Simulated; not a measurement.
# NiF6Pt, PBE with spin-orbit coupling: a self-consistent calculation at fixed positions

Program: an electronic-structure code (development build), plane waves with its own PAW datasets. The cell is strained, with displaced atoms. It was generated, and needn't be a real material.

## Input

Lengths are in Å, energies in eV and positions fractional. Keys for the starting density, mixing and convergence are left out.

```yaml
crystal:
  lattice:
    - [4.774121, -0.000745, -0.008725]
    - [-2.387706, 4.157644, 0.003782]
    - [-2.395346, 1.38551, 4.423831]
  atoms:
    - { symbol: Ni, position: [0.51584, 0.492931, 0.504086] }
    - { symbol: F, position: [0.254312, 0.121656, 0.758764] }
    - { symbol: F, position: [0.875442, 0.368308, 0.751388] }
    - { symbol: F, position: [0.644427, 0.759072, 0.76778] }
    - { symbol: F, position: [0.763834, 0.903997, 0.24472] }
    - { symbol: F, position: [0.112384, 0.611095, 0.258879] }
    - { symbol: F, position: [0.376344, 0.245882, 0.248858] }
    - { symbol: Pt, position: [0.97737, 0.975769, 0.005895] }
kpoints:
  mp_grid: { grid: [5, 5, 4], shift: [0.0, 0.5, 0.0] }
magnetization:
  noncollinear: true
  spin_orbit: true
scf:
  occupations: { method: fermi_dirac }
hamiltonian:
  pseudopotentials: { kind: paw_fr }
  xc: pbe
basis:
  ecutwfc: 420
```

## Result

- Free energy: -23239.8153 eV per cell, -2904.9769 eV per atom (its zero depends on the PAW datasets)
- Energy extrapolated to zero smearing: -23239.6935 eV per cell
- Valence electrons: 78
- k-points at the start of the run: 51
- Spin: spinor wavefunctions, with every site's spin moment under 0.01 μB

Electrons near each atom are the smooth valence density's integral over a sphere (radii in Å: Ni 1.38, F 0.96, Pt 1.40). The spheres may overlap, only waves up to 11 Å⁻¹ are summed, and the values aren't ionic charges.

| Atom | Electrons |
|---|---|
| Ni 1 | 18.44 |
| F 2 | 6.78 |
| F 3 | 6.82 |
| F 4 | 6.97 |
| F 5 | 6.87 |
| F 6 | 6.80 |
| F 7 | 6.79 |
| Pt 8 | 18.83 |

Long-wave Fourier components of the smooth valence density, as its integral over the cell times exp(-iG·r), in electrons:

| h k l | d, Å | Re | Im |
|---|---|---|---|
| 0 0 1 | 4.420 | -0.73 | -0.16 |
| 0 1 0 | 3.967 | -1.03 | -0.11 |
| 1 -1 -1 | 3.956 | -1.28 | 1.82 |
| 1 0 0 | 3.948 | -0.89 | 4.07 |
| 0 1 1 | 3.522 | 30.6 | 2.00 |
| 1 0 -1 | 3.517 | 30.3 | 2.02 |
| 1 -1 0 | 3.507 | 30.4 | -2.14 |
| 0 1 -1 | 2.592 | 18.8 | 2.72 |
| 1 -1 -2 | 2.591 | 18.1 | -0.86 |
| 1 0 1 | 2.583 | 16.7 | -0.41 |
| 1 -2 -1 | 2.397 | 6.12 | -2.84 |
| 1 1 0 | 2.397 | 6.44 | 3.07 |
| 2 -1 -1 | 2.387 | 7.31 | -1.30 |
| 1 0 -2 | 2.236 | -5.09 | 1.81 |

A later search on this cell and these settings reached a state 106 meV per atom lower, so the state above isn't the ground state.
